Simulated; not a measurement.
# Pb2Se2O5, a composed functional: a self-consistent calculation at fixed positions

Program: an electronic-structure code (development build), plane waves with its own PAW datasets. The cell is a crystal's, with a point defect. It was generated, and needn't be a real material.

## Input

Lengths are in Å, energies in eV and positions fractional. Keys for the starting density, mixing and convergence are left out.

```yaml
crystal:
  lattice:
    - [4.665097, 0.004573, -0.012571]
    - [0.005549, 5.650961, -0.015729]
    - [-1.957444, -0.020042, 6.53202]
  atoms:
    - { symbol: Pb, position: [0.671748, 0.260366, 0.289375] }
    - { symbol: Pb, position: [0.37158, 0.742737, 0.678293] }
    - { symbol: Se, position: [0.087868, 0.752392, 0.149115] }
    - { symbol: Se, position: [0.968788, 0.255237, 0.854772] }
    - { symbol: O, position: [0.694433, 0.719376, 0.128969] }
    - { symbol: O, position: [0.193553, 0.513395, 0.326953] }
    - { symbol: O, position: [0.797059, 0.995821, 0.670597] }
    - { symbol: O, position: [0.840004, 0.478271, 0.671628] }
    - { symbol: O, position: [0.199482, 0.996436, 0.298933] }
kpoints:
  mp_grid: { grid: [4, 3, 3], shift: [0.5, 0.0, 0.5] }
magnetization:
  spin_polarized: false
scf:
  occupations: { method: fermi_dirac }
  lower_state_search: "off"
hamiltonian:
  pseudopotentials: { kind: paw }
  xc: { exchange: r2scan, correlation: pbe }
basis:
  ecutwfc: 500
```

## Result

- Free energy: -37630.8050 eV per cell, -4181.2006 eV per atom (its zero depends on the PAW datasets)
- Energy extrapolated to zero smearing: -37630.8049 eV per cell
- Valence electrons: 90
- k-points at the start of the run: 18
- Spin: not polarised

Electrons near each atom are the smooth valence density's integral over a sphere (radii in Å: Pb 1.40, Se 1.40, O 0.95). The spheres may overlap, only waves up to 11 Å⁻¹ are summed, and the values aren't ionic charges.

| Atom | Electrons |
|---|---|
| Pb 1 | 11.65 |
| Pb 2 | 11.67 |
| Se 3 | 16.21 |
| Se 4 | 15.43 |
| O 5 | 5.64 |
| O 6 | 5.68 |
| O 7 | 5.57 |
| O 8 | 5.68 |
| O 9 | 5.75 |

Long-wave Fourier components of the smooth valence density, as its integral over the cell times exp(-iG·r), in electrons:

| h k l | d, Å | Re | Im |
|---|---|---|---|
| 0 0 1 | 6.527 | 3.45 | -5.47 |
| 0 1 0 | 5.651 | -2.48 | 5.36 |
| 1 0 0 | 4.465 | 18.1 | 2.01 |
| 1 0 -1 | 4.313 | 19.9 | -0.34 |
| 0 1 -1 | 4.284 | -6.47 | 1.18 |
| 0 1 1 | 4.260 | 7.06 | 1.48 |
| 1 1 0 | 3.504 | 17.6 | -5.99 |
| 1 -1 0 | 3.503 | -19.1 | 4.51 |
| 1 1 -1 | 3.435 | -25.0 | 0.73 |
| 1 -1 -1 | 3.422 | 30.9 | -1.01 |
| 1 0 1 | 3.270 | 4.83 | 2.66 |
| 0 0 2 | 3.263 | -30.0 | -8.15 |
| 1 0 -2 | 3.096 | -5.17 | -4.53 |
| 1 -1 1 | 2.834 | -20.7 | -0.92 |

This state isn't known to be the ground state.
